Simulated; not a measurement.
# GeF4, PBE: a self-consistent calculation at fixed positions

Program: an electronic-structure code (development build), plane waves with its own PAW datasets. The cell is a known structure type with other elements put in, then strained and with its atoms displaced. It was generated, and needn't be a real material.

## Input

Lengths are in Å, energies in eV and positions fractional. Keys for the starting density, mixing and convergence are left out.

```yaml
crystal:
  lattice:
    - [-2.738062, 2.67494, 2.857854]
    - [2.753221, -2.589094, 2.787168]
    - [2.763175, 2.614208, -2.772008]
  atoms:
    - { symbol: Ge, position: [0.980571, 0.002875, 0.980927] }
    - { symbol: F, position: [0.342809, 0.320743, 0.365329] }
    - { symbol: F, position: [0.640387, 0.981928, 0.971553] }
    - { symbol: F, position: [0.01728, 0.038792, 0.671301] }
    - { symbol: F, position: [0.957944, 0.6515, 0.020419] }
kpoints:
  mp_grid: { grid: [5, 5, 5], shift: [0.0, 0.0, 0.5] }
magnetization:
  spin_polarized: false
scf:
  occupations: { method: fermi_dirac }
  lower_state_search: "off"
hamiltonian:
  pseudopotentials: { kind: paw }
  xc: pbe
basis:
  ecutwfc: 420
```

## Result

- Free energy: -7528.2439 eV per cell, -1505.6488 eV per atom (its zero depends on the PAW datasets)
- Energy extrapolated to zero smearing: -7528.2439 eV per cell
- Valence electrons: 42
- k-points at the start of the run: 63
- Spin: not polarised

Electrons near each atom are the smooth valence density's integral over a sphere (radii in Å: Ge 1.40, F 0.96). The spheres may overlap, only waves up to 11 Å⁻¹ are summed, and the values aren't ionic charges.

| Atom | Electrons |
|---|---|
| Ge 1 | 16.64 |
| F 2 | 6.75 |
| F 3 | 6.86 |
| F 4 | 6.85 |
| F 5 | 6.77 |

Long-wave Fourier components of the smooth valence density, as its integral over the cell times exp(-iG·r), in electrons:

| h k l | d, Å | Re | Im |
|---|---|---|---|
| 0 1 0 | 3.955 | 16.4 | -1.51 |
| 1 0 -1 | 3.934 | 15.8 | 3.55 |
| 1 0 0 | 3.920 | 15.2 | 1.82 |
| 0 0 1 | 3.835 | 15.5 | 2.31 |
| 1 -1 0 | 3.800 | 16.9 | 0.82 |
| 0 1 -1 | 3.799 | 14.0 | -0.15 |
| 1 1 -1 | 2.821 | -3.92 | -1.55 |
| 1 -1 -1 | 2.758 | 1.26 | -0.60 |
| 1 -1 1 | 2.643 | -4.04 | 2.26 |
| 1 1 0 | 2.302 | 3.20 | 9.37 |
| 2 0 -1 | 2.286 | 5.07 | -8.12 |
| 0 1 1 | 2.267 | 7.35 | 14.7 |
| 0 2 -1 | 2.245 | 7.00 | -12.4 |
| 2 -1 -1 | 2.245 | 8.45 | -11.3 |

This state isn't known to be the ground state.
